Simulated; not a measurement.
# Ba2Tb2F12, a composed functional: a self-consistent calculation at fixed positions

Program: an electronic-structure code (development build), plane waves with its own PAW datasets. The cell is strained, with displaced atoms. It was generated, and needn't be a real material.

## Input

Lengths are in Å, energies in eV and positions fractional. Keys for the starting density, mixing and convergence are left out.

```yaml
crystal:
  lattice:
    - [3.855982, 5.724169, -0.077944]
    - [3.852713, -5.721965, 0.030533]
    - [0.033741, 0.052042, -5.584615]
  atoms:
    - { symbol: Ba, position: [0.283669, 0.744484, 0.553309] }
    - { symbol: Ba, position: [0.711136, 0.254805, 0.449454] }
    - { symbol: Tb, position: [0.245609, 0.263429, 0.978309] }
    - { symbol: Tb, position: [0.755094, 0.76101, 0.976419] }
    - { symbol: F, position: [0.43415, 0.587119, 0.821345] }
    - { symbol: F, position: [0.055063, 0.945035, 0.839816] }
    - { symbol: F, position: [0.56201, 0.443217, 0.114437] }
    - { symbol: F, position: [0.910469, 0.08578, 0.168903] }
    - { symbol: F, position: [0.653915, 0.914589, 0.73811] }
    - { symbol: F, position: [0.837659, 0.565979, 0.753283] }
    - { symbol: F, position: [0.906788, 0.641978, 0.233394] }
    - { symbol: F, position: [0.577201, 0.866773, 0.232141] }
    - { symbol: F, position: [0.367163, 0.062749, 0.222934] }
    - { symbol: F, position: [0.196959, 0.428601, 0.234843] }
    - { symbol: F, position: [0.067435, 0.330916, 0.771507] }
    - { symbol: F, position: [0.446258, 0.176934, 0.731921] }
kpoints:
  mp_grid: { grid: [3, 3, 3], shift: [0.5, 0.0, 0.5] }
magnetization:
  spin_polarized: false
scf:
  occupations: { method: fermi_dirac }
  lower_state_search: standard
hamiltonian:
  pseudopotentials: { kind: paw }
  xc: { exchange: r2scan, correlation: pbe }
basis:
  ecutwfc: 500
```

## Result

- Free energy: -41567.2601 eV per cell, -2597.9538 eV per atom (its zero depends on the PAW datasets)
- Energy extrapolated to zero smearing: -41567.0780 eV per cell
- Valence electrons: 142
- k-points at the start of the run: 14
- Spin: not polarised

Electrons near each atom are the smooth valence density's integral over a sphere (radii in Å: Ba 1.40, Tb 1.40, F 0.96). The spheres may overlap, only waves up to 11 Å⁻¹ are summed, and the values aren't ionic charges.

| Atom | Electrons |
|---|---|
| Ba 1 | 7.37 |
| Ba 2 | 7.41 |
| Tb 3 | 17.31 |
| Tb 4 | 17.12 |
| F 5 | 6.82 |
| F 6 | 6.80 |
| F 7 | 6.79 |
| F 8 | 6.73 |
| F 9 | 6.80 |
| F 10 | 6.77 |
| F 11 | 6.72 |
| F 12 | 6.74 |
| F 13 | 6.70 |
| F 14 | 6.80 |
| F 15 | 6.82 |
| F 16 | 6.79 |

Long-wave Fourier components of the smooth valence density, as its integral over the cell times exp(-iG·r), in electrons:

| h k l | d, Å | Re | Im |
|---|---|---|---|
| 1 0 0 | 6.394 | -5.96 | 2.98 |
| 0 1 0 | 6.392 | -0.87 | -1.07 |
| 1 -1 0 | 5.722 | 28.3 | 4.92 |
| 0 0 1 | 5.584 | 35.6 | 6.00 |
| 1 0 1 | 4.250 | 5.08 | 1.15 |
| 0 1 -1 | 4.206 | 1.33 | 1.10 |
| 0 1 1 | 4.204 | -4.61 | -2.25 |
| 1 0 -1 | 4.164 | 1.43 | -0.94 |
| 1 -1 1 | 4.034 | 44.9 | 8.87 |
| 1 -1 -1 | 3.959 | 44.7 | -4.09 |
| 1 1 0 | 3.854 | -33.9 | 2.62 |
| 2 -1 0 | 3.420 | 9.53 | 0.01 |
| 1 -2 0 | 3.418 | -1.76 | 2.58 |
| 2 0 0 | 3.197 | -12.0 | 3.40 |

This state isn't known to be the ground state.
